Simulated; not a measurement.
# Sn2Hf2Pd2, r2SCAN +U: a self-consistent calculation at fixed positions

Program: an electronic-structure code (development build), plane waves with its own PAW datasets. The cell is a slab in vacuum. It was generated, and needn't be a real material.

## Input

Lengths are in Å, energies in eV and positions fractional. Keys for the starting density, mixing and convergence are left out.

```yaml
crystal:
  lattice:
    - [4.522645, 0.0, 0.0]
    - [2.253664, 3.918779, 0.0]
    - [0.0, 0.0, 22.67433866]
  atoms:
    - { symbol: Sn, position: [0.785089, 0.745555, 0.45446306] }
    - { symbol: Sn, position: [0.085933, 0.080359, 0.62512688] }
    - { symbol: Hf, position: [0.040009, 0.132943, 0.37487312] }
    - { symbol: Hf, position: [0.423239, 0.422948, 0.52998923] }
    - { symbol: Pd, position: [0.411337, 0.413718, 0.41916205] }
    - { symbol: Pd, position: [0.762431, 0.72142, 0.58043141] }
kpoints:
  mp_grid: { grid: [5, 5, 1], shift: [0.0, 0.0, 0.0] }
magnetization:
  spin_polarized: false
scf:
  occupations: { method: fermi_dirac }
  lower_state_search: "off"
hamiltonian:
  pseudopotentials: { kind: paw }
  xc: r2scan
  hubbard:
    projectors: all-electron-ortho-atomic
    sites: [{ species: Pd, l: d, u_eff: 1.68 }]
efield:
  axis: 3
  dipole_correction: true
  amplitude: -0.054
basis:
  ecutwfc: 500
```

## Result

- Free energy: -57513.2061 eV per cell, -9585.5343 eV per atom (its zero depends on the PAW datasets)
- Energy extrapolated to zero smearing: -57513.1208 eV per cell
- Valence electrons: 116
- k-points at the start of the run: 13
- Spin: not polarised

Electrons near each atom are the smooth valence density's integral over a sphere (radii in Å: Sn 1.40, Hf 1.40, Pd 1.40). The spheres may overlap, only waves up to 11 Å⁻¹ are summed, and the values aren't ionic charges.

| Atom | Electrons |
|---|---|
| Sn 1 | 12.44 |
| Sn 2 | 12.13 |
| Hf 3 | 23.69 |
| Hf 4 | 23.82 |
| Pd 5 | 17.68 |
| Pd 6 | 17.42 |

Eigenvalues of the Hubbard occupation matrices (for one spin):

- Pd 5 4d: 0.91 0.91 0.92 0.93 0.94
- Pd 6 4d: 0.91 0.91 0.93 0.95 0.95

Long-wave Fourier components of the smooth valence density, as its integral over the cell times exp(-iG·r), in electrons:

| h k l | d, Å | Re | Im |
|---|---|---|---|
| 0 0 1 | 22.674 | -97.8 | -7.52 |
| 0 0 2 | 11.337 | 53.0 | 9.75 |
| 0 0 3 | 7.558 | -4.30 | -4.79 |
| 0 0 4 | 5.669 | -27.0 | -4.87 |
| 0 0 5 | 4.535 | 32.9 | 14.2 |
| 1 0 0 | 3.921 | 1.33 | -3.13 |
| 0 1 0 | 3.919 | -10.6 | -12.4 |
| 1 1 0 | 3.914 | 8.34 | 3.32 |
| 1 0 1 | 3.863 | -0.64 | -3.97 |
| 1 0 -1 | 3.863 | 10.8 | 6.43 |
| 0 1 1 | 3.861 | 2.12 | 5.84 |
| 0 1 -1 | 3.861 | 27.2 | 9.65 |
| 1 1 1 | 3.857 | -7.46 | -16.9 |
| 1 1 -1 | 3.857 | -3.13 | -1.16 |

This state isn't known to be the ground state.
